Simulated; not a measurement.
# Sb2Cd2Br2S4, PBE: a self-consistent calculation at fixed positions

Program: an electronic-structure code (development build), plane waves with its own PAW datasets. The cell is strained, with displaced atoms. It was generated, and needn't be a real material.

## Input

Lengths are in Å, energies in eV and positions fractional. Keys for the starting density, mixing and convergence are left out.

```yaml
crystal:
  lattice:
    - [-0.05901, 3.878438, 0.089534]
    - [6.580854, -2.036328, -0.266009]
    - [0.51988, -0.222811, -9.657316]
  atoms:
    - { symbol: Sb, position: [0.284741, 0.552641, 0.314027] }
    - { symbol: Sb, position: [0.732881, 0.427034, 0.686761] }
    - { symbol: Cd, position: [0.006589, 0.019971, 0.998945] }
    - { symbol: Cd, position: [0.997943, 0.015757, 0.492914] }
    - { symbol: Br, position: [0.421586, 0.746264, 0.920641] }
    - { symbol: Br, position: [0.582272, 0.275425, 0.087032] }
    - { symbol: S, position: [0.298624, 0.712478, 0.539565] }
    - { symbol: S, position: [0.672105, 0.313839, 0.439917] }
    - { symbol: S, position: [0.934096, 0.836286, 0.256872] }
    - { symbol: S, position: [0.086321, 0.194957, 0.754702] }
kpoints:
  mp_grid: { grid: [5, 3, 2], shift: [0.5, 0.0, 0.0] }
magnetization:
  spin_polarized: false
scf:
  occupations: { method: fermi_dirac }
  lower_state_search: "off"
hamiltonian:
  pseudopotentials: { kind: paw }
  xc: pbe
basis:
  ecutwfc: 420
```

## Result

- Free energy: -38656.5924 eV per cell, -3865.6592 eV per atom (its zero depends on the PAW datasets)
- Energy extrapolated to zero smearing: -38656.5922 eV per cell
- Valence electrons: 108
- k-points at the start of the run: 16
- Spin: not polarised

Electrons near each atom are the smooth valence density's integral over a sphere (radii in Å: Sb 1.40, Cd 1.40, Br 1.40, S 1.32). The spheres may overlap, only waves up to 11 Å⁻¹ are summed, and the values aren't ionic charges.

| Atom | Electrons |
|---|---|
| Sb 1 | 12.92 |
| Sb 2 | 12.98 |
| Cd 3 | 18.72 |
| Cd 4 | 18.58 |
| Br 5 | 6.08 |
| Br 6 | 6.10 |
| S 7 | 5.30 |
| S 8 | 5.35 |
| S 9 | 5.26 |
| S 10 | 5.40 |

Long-wave Fourier components of the smooth valence density, as the integral over the cell of the density times exp(-iG·r), in electrons:

| h k l | d, Å | Re | Im |
|---|---|---|---|
| 0 0 1 | 9.627 | -10.2 | -1.65 |
| 0 1 0 | 6.528 | 12.1 | -5.52 |
| 0 1 1 | 5.634 | 19.8 | -0.67 |
| 0 1 -1 | 5.198 | 1.62 | -0.24 |
| 0 0 2 | 4.814 | 20.5 | 3.07 |
| 0 1 2 | 4.045 | 30.3 | 0.17 |
| 1 -1 0 | 3.742 | 22.8 | 2.66 |
| 0 1 -2 | 3.724 | 46.6 | -2.54 |
| 1 0 0 | 3.687 | 23.5 | -0.81 |
| 1 -1 -1 | 3.570 | -4.93 | 3.03 |
| 1 0 -1 | 3.464 | 9.22 | -1.22 |
| 1 0 1 | 3.423 | -13.1 | 0.08 |
| 1 -1 1 | 3.410 | 12.6 | -2.60 |
| 0 2 0 | 3.264 | 25.7 | -2.20 |

This state isn't known to be the ground state.
